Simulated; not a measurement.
# Hf3GeSe3Lu3, r2SCAN: a self-consistent calculation at fixed positions

Program: an electronic-structure code (development build), plane waves with its own PAW datasets. The cell is a stack of two films. It was generated, and needn't be a real material.

## Input

Lengths are in Å, energies in eV and positions fractional. Keys for the starting density, mixing and convergence are left out.

```yaml
crystal:
  lattice:
    - [3.951659, 0.016766, -0.02307]
    - [-0.016766, -3.952993, -0.006125]
    - [-0.072916, 0.019358, 12.47933]
  atoms:
    - { symbol: Hf, position: [0.320115, 0.567457, 0.09343] }
    - { symbol: Hf, position: [0.823445, 0.651249, 0.270908] }
    - { symbol: Hf, position: [0.817795, 0.083239, 0.106328] }
    - { symbol: Ge, position: [0.325492, 0.126012, 0.261581] }
    - { symbol: Se, position: [0.449245, 0.749076, 0.492364] }
    - { symbol: Se, position: [0.014113, 0.184463, 0.677239] }
    - { symbol: Se, position: [0.494034, 0.759163, 0.879761] }
    - { symbol: Lu, position: [0.001026, 0.254146, 0.487317] }
    - { symbol: Lu, position: [0.475789, 0.760656, 0.681637] }
    - { symbol: Lu, position: [0.952311, 0.221498, 0.867915] }
kpoints:
  mp_grid: { grid: [5, 5, 2], shift: [0.5, 0.0, 0.5] }
magnetization:
  spin_polarized: false
scf:
  occupations: { method: fermi_dirac }
  lower_state_search: "off"
hamiltonian:
  pseudopotentials: { kind: paw }
  xc: r2scan
basis:
  ecutwfc: 500
```

## Result

- Free energy: -112173.6481 eV per cell, -11217.3648 eV per atom (its zero depends on the PAW datasets)
- Energy extrapolated to zero smearing: -112173.5528 eV per cell
- Valence electrons: 215
- k-points at the start of the run: 25
- Spin: not polarised

Electrons near each atom are the smooth valence density's integral over a sphere (radii in Å: Hf 1.40, Ge 1.40, Se 1.40, Lu 1.40). The spheres may overlap, only waves up to 11 Å⁻¹ are summed, and the values aren't ionic charges.

| Atom | Electrons |
|---|---|
| Hf 1 | 24.32 |
| Hf 2 | 24.18 |
| Hf 3 | 24.45 |
| Ge 4 | 13.33 |
| Se 5 | 15.49 |
| Se 6 | 15.73 |
| Se 7 | 15.43 |
| Lu 8 | 23.15 |
| Lu 9 | 23.41 |
| Lu 10 | 23.19 |

Long-wave Fourier components of the smooth valence density, as its integral over the cell times exp(-iG·r), in electrons:

| h k l | d, Å | Re | Im |
|---|---|---|---|
| 0 0 1 | 12.479 | 7.59 | -6.38 |
| 0 0 2 | 6.239 | -8.75 | -23.2 |
| 0 0 3 | 4.160 | -27.0 | -1.68 |
| 0 1 0 | 3.953 | 5.22 | 0.98 |
| 1 0 0 | 3.951 | 10.7 | 5.46 |
| 1 0 -1 | 3.780 | -11.6 | 13.3 |
| 0 1 -1 | 3.772 | -3.77 | -14.5 |
| 0 1 1 | 3.765 | 3.87 | 9.30 |
| 1 0 1 | 3.754 | 5.89 | 0.59 |
| 1 0 -2 | 3.356 | 14.4 | -24.8 |
| 0 1 -2 | 3.344 | -12.7 | -13.6 |
| 0 1 2 | 3.334 | 4.59 | -18.7 |
| 1 0 2 | 3.321 | -4.56 | 1.85 |
| 0 0 4 | 3.120 | -9.81 | 1.36 |

This state isn't known to be the ground state.
